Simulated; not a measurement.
# Ca2Ni2Ge2H2, a composed functional: a self-consistent calculation at fixed positions

Program: an electronic-structure code (development build), plane waves with its own PAW datasets. The cell matches entry 4118244 of the Crystallography Open Database, at 0.985 times its volume per atom.

## Input

Lengths are in Å, energies in eV and positions fractional. Keys for the starting density, mixing and convergence are left out.

```yaml
crystal:
  lattice:
    - [3.983858, 0.0, 0.0]
    - [0.0, 3.983858, 0.0]
    - [0.0, 0.0, 7.726354]
  atoms:
    - { symbol: Ca, position: [0.25, 0.25, 0.1507] }
    - { symbol: Ca, position: [0.75, 0.75, 0.8493] }
    - { symbol: Ni, position: [0.75, 0.25, 0.5] }
    - { symbol: Ni, position: [0.25, 0.75, 0.5] }
    - { symbol: Ge, position: [0.25, 0.25, 0.6605] }
    - { symbol: Ge, position: [0.75, 0.75, 0.3395] }
    - { symbol: H, position: [0.75, 0.25, 0.0] }
    - { symbol: H, position: [0.25, 0.75, 0.0] }
kpoints:
  mp_grid: { grid: [5, 5, 3], shift: [0.5, 0.5, 0.0] }
magnetization:
  spin_polarized: false
scf:
  occupations: { method: fermi_dirac, width: 0.0622 }
  lower_state_search: "off"
hamiltonian:
  pseudopotentials: { kind: paw }
  xc:
    exchange: { pbe: { weight: 1.0, kappa: 0.879, mu: 0.2511 } }
    correlation: { pbe: { weight: 1.0, beta: 0.0637 } }
basis:
  ecutwfc: 420
```

## Result

- Free energy: -24019.7301 eV per cell, -3002.4663 eV per atom (its zero depends on the PAW datasets)
- Energy extrapolated to zero smearing: -24019.7069 eV per cell
- Valence electrons: 86
- k-points at the start of the run: 12
- Spin: not polarised

Electrons near each atom are the smooth valence density's integral over a sphere (radii in Å: Ca 1.40, Ni 1.38, Ge 1.40, H 0.66). The spheres may overlap, only waves up to 11 Å⁻¹ are summed, and the values aren't ionic charges.

| Atom | Electrons |
|---|---|
| Ca 1 | 8.48 |
| Ca 2 | 8.48 |
| Ni 3 | 17.78 |
| Ni 4 | 17.78 |
| Ge 5 | 13.15 |
| Ge 6 | 13.15 |
| H 7 | 0.67 |
| H 8 | 0.67 |

Long-wave Fourier components of the smooth valence density, as its integral over the cell times exp(-iG·r), in electrons:

| h k l | d, Å | Re | Im |
|---|---|---|---|
| 0 0 1 | 7.726 | -35.9 | 0.00 |
| 0 0 2 | 3.863 | 18.1 | 0.00 |
| 0 1 1 | 3.541 | 7.53 | 0.00 |
| 0 1 -1 | 3.541 | -7.53 | 0.00 |
| 1 0 1 | 3.541 | 7.53 | 0.00 |
| 1 0 -1 | 3.541 | -7.53 | 0.00 |
| 1 1 0 | 2.817 | -1.34 | 0.00 |
| 1 -1 0 | 2.817 | 1.34 | 0.00 |
| 0 1 2 | 2.773 | -26.6 | 0.00 |
| 0 1 -2 | 2.773 | 26.6 | 0.00 |
| 1 0 2 | 2.773 | -26.6 | 0.00 |
| 1 0 -2 | 2.773 | 26.6 | 0.00 |
| 1 1 1 | 2.647 | -20.4 | 0.00 |
| 1 1 -1 | 2.647 | -20.4 | 0.00 |

This state isn't known to be the ground state.
